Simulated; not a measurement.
# Pr4O4Br4, PBE +U: a self-consistent calculation at fixed positions

Program: an electronic-structure code (development build), plane waves with its own PAW datasets. The cell is a slab in vacuum. It was generated, and needn't be a real material.

## Input

Lengths are in Å, energies in eV and positions fractional. Keys for the starting density, mixing and convergence are left out.

```yaml
crystal:
  lattice:
    - [4.041562, 0.0, 0.0]
    - [-0.001219, 4.12863, 0.0]
    - [0.0, 0.0, 29.69336671]
  atoms:
    - { symbol: Pr, position: [0.282986, 0.266604, 0.40897562] }
    - { symbol: Pr, position: [0.24219, 0.329778, 0.65920513] }
    - { symbol: Pr, position: [0.758117, 0.743412, 0.33413256] }
    - { symbol: Pr, position: [0.733492, 0.716375, 0.59440704] }
    - { symbol: O, position: [0.792462, 0.246764, 0.38272801] }
    - { symbol: O, position: [0.730338, 0.260702, 0.62969035] }
    - { symbol: O, position: [0.23081, 0.750051, 0.37399406] }
    - { symbol: O, position: [0.253261, 0.814986, 0.62156821] }
    - { symbol: Br, position: [0.241, 0.182277, 0.28625922] }
    - { symbol: Br, position: [0.264639, 0.282374, 0.52831873] }
    - { symbol: Br, position: [0.788723, 0.777631, 0.46024723] }
    - { symbol: Br, position: [0.706871, 0.776912, 0.71374078] }
kpoints:
  mp_grid: { grid: [5, 4, 1], shift: [0.0, 0.0, 0.0] }
magnetization:
  spin_polarized: false
scf:
  occupations: { method: gaussian, width: 0.0118 }
hamiltonian:
  pseudopotentials: { kind: paw }
  xc: pbe
  hubbard:
    sites: [{ species: Pr, l: f, u_eff: 7.34 }]
    projectors: all-electron-ortho-atomic
efield:
  axis: 3
  dipole_correction: true
basis:
  ecutwfc: 420
```

## Result

- Free energy: -41153.0992 eV per cell, -3429.4249 eV per atom (its zero depends on the PAW datasets)
- Energy extrapolated to zero smearing: -41153.0992 eV per cell
- Valence electrons: 104
- k-points at the start of the run: 11
- Spin: not polarised

Electrons near each atom are the smooth valence density's integral over a sphere (radii in Å: Pr 1.40, O 0.95, Br 1.40). The spheres may overlap, only waves up to 11 Å⁻¹ are summed, and the values aren't ionic charges.

| Atom | Electrons |
|---|---|
| Pr 1 | 10.60 |
| Pr 2 | 10.55 |
| Pr 3 | 10.37 |
| Pr 4 | 10.61 |
| O 5 | 5.77 |
| O 6 | 5.82 |
| O 7 | 5.75 |
| O 8 | 5.80 |
| Br 9 | 6.13 |
| Br 10 | 6.07 |
| Br 11 | 6.14 |
| Br 12 | 6.10 |

Eigenvalues of the Hubbard occupation matrices (for one spin):

- Pr 1 4f: 0.01 0.01 0.01 0.01 0.02 0.02 1.00
- Pr 2 4f: 0.01 0.01 0.01 0.01 0.01 0.02 1.00
- Pr 3 4f: 0.00 0.01 0.01 0.01 0.01 0.02 1.00
- Pr 4 4f: 0.01 0.01 0.01 0.01 0.02 0.02 0.99

Long-wave Fourier components of the smooth valence density, as its integral over the cell times exp(-iG·r), in electrons:

| h k l | d, Å | Re | Im |
|---|---|---|---|
| 0 0 1 | 29.693 | -68.7 | -0.33 |
| 0 0 2 | 14.847 | -0.81 | 0.25 |
| 0 0 3 | 9.898 | 41.4 | -0.49 |
| 0 0 4 | 7.423 | -35.5 | 1.95 |
| 0 0 5 | 5.939 | 13.0 | -3.84 |
| 0 0 6 | 4.949 | 0.48 | 3.97 |
| 0 0 7 | 4.242 | -6.41 | -1.14 |
| 0 1 0 | 4.129 | -2.32 | 0.79 |
| 0 1 1 | 4.089 | 0.79 | -3.50 |
| 0 1 -1 | 4.089 | 4.20 | 3.94 |
| 1 0 0 | 4.042 | -0.67 | -0.35 |
| 1 0 1 | 4.005 | -2.06 | -2.66 |
| 1 0 -1 | 4.005 | 2.56 | 3.84 |
| 0 1 2 | 3.978 | -0.75 | 1.54 |

This state isn't known to be the ground state.
